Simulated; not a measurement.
# Tl6Hg2O2, PBE: a self-consistent calculation at fixed positions

Program: an electronic-structure code (development build), plane waves with its own PAW datasets. The cell is a known structure type with other elements put in, at an estimated volume. It was generated, and needn't be a real material.

## Input

Lengths are in Å, energies in eV and positions fractional. Keys for the starting density, mixing and convergence are left out.

```yaml
crystal:
  lattice:
    - [3.444701, 5.966396, 0.0]
    - [-3.444701, 5.966396, 0.0]
    - [0.0, 0.0, 6.130924]
  atoms:
    - { symbol: Tl, position: [0.16078, 0.16078, 0.25] }
    - { symbol: Tl, position: [0.83922, 0.32156, 0.75] }
    - { symbol: Tl, position: [0.67844, 0.16078, 0.25] }
    - { symbol: Tl, position: [0.83922, 0.83922, 0.75] }
    - { symbol: Tl, position: [0.16078, 0.67844, 0.25] }
    - { symbol: Tl, position: [0.32156, 0.83922, 0.75] }
    - { symbol: Hg, position: [0.66667, 0.66666, 0.25] }
    - { symbol: Hg, position: [0.33333, 0.33334, 0.75] }
    - { symbol: O, position: [0.0, 0.0, 0.0] }
    - { symbol: O, position: [0.0, 0.0, 0.5] }
kpoints:
  mp_grid: { grid: [3, 3, 3], shift: [0.0, 0.0, 0.5] }
magnetization:
  spin_polarized: false
scf:
  occupations: { method: fermi_dirac }
  lower_state_search: "off"
hamiltonian:
  pseudopotentials: { kind: paw }
  xc: pbe
basis:
  ecutwfc: 420
```

## Result

- Free energy: -97424.3821 eV per cell, -9742.4382 eV per atom (its zero depends on the PAW datasets)
- Energy extrapolated to zero smearing: -97424.2842 eV per cell
- Valence electrons: 130
- k-points at the start of the run: 6
- Spin: not polarised

Electrons near each atom are the smooth valence density's integral over a sphere (radii in Å: Tl 1.40, Hg 1.40, O 0.95). The spheres may overlap, only waves up to 11 Å⁻¹ are summed, and the values aren't ionic charges.

| Atom | Electrons |
|---|---|
| Tl 1 | 11.24 |
| Tl 2 | 11.24 |
| Tl 3 | 11.24 |
| Tl 4 | 11.24 |
| Tl 5 | 11.24 |
| Tl 6 | 11.24 |
| Hg 7 | 18.49 |
| Hg 8 | 18.49 |
| O 9 | 5.57 |
| O 10 | 5.57 |

Long-wave Fourier components of the smooth valence density, as its integral over the cell times exp(-iG·r), in electrons:

| h k l | d, Å | Re | Im |
|---|---|---|---|
| 1 1 0 | 5.966 | 7.23 | 0.00 |
| 0 1 0 | 5.966 | 7.23 | 0.00 |
| 1 0 0 | 5.966 | 7.23 | 0.00 |
| 0 1 1 | 4.276 | 12.3 | 0.00 |
| 0 1 -1 | 4.276 | -12.3 | 0.00 |
| 1 0 1 | 4.276 | 12.3 | 0.00 |
| 1 0 -1 | 4.276 | -12.3 | 0.00 |
| 1 1 1 | 4.276 | -12.3 | 0.00 |
| 1 1 -1 | 4.276 | 12.3 | 0.00 |
| 1 2 0 | 3.445 | 21.9 | 0.00 |
| 2 1 0 | 3.445 | 21.9 | 0.00 |
| 1 -1 0 | 3.445 | 21.9 | 0.00 |
| 0 0 2 | 3.066 | -58.8 | 0.00 |
| 2 2 0 | 2.983 | -24.0 | 0.00 |

This state isn't known to be the ground state.
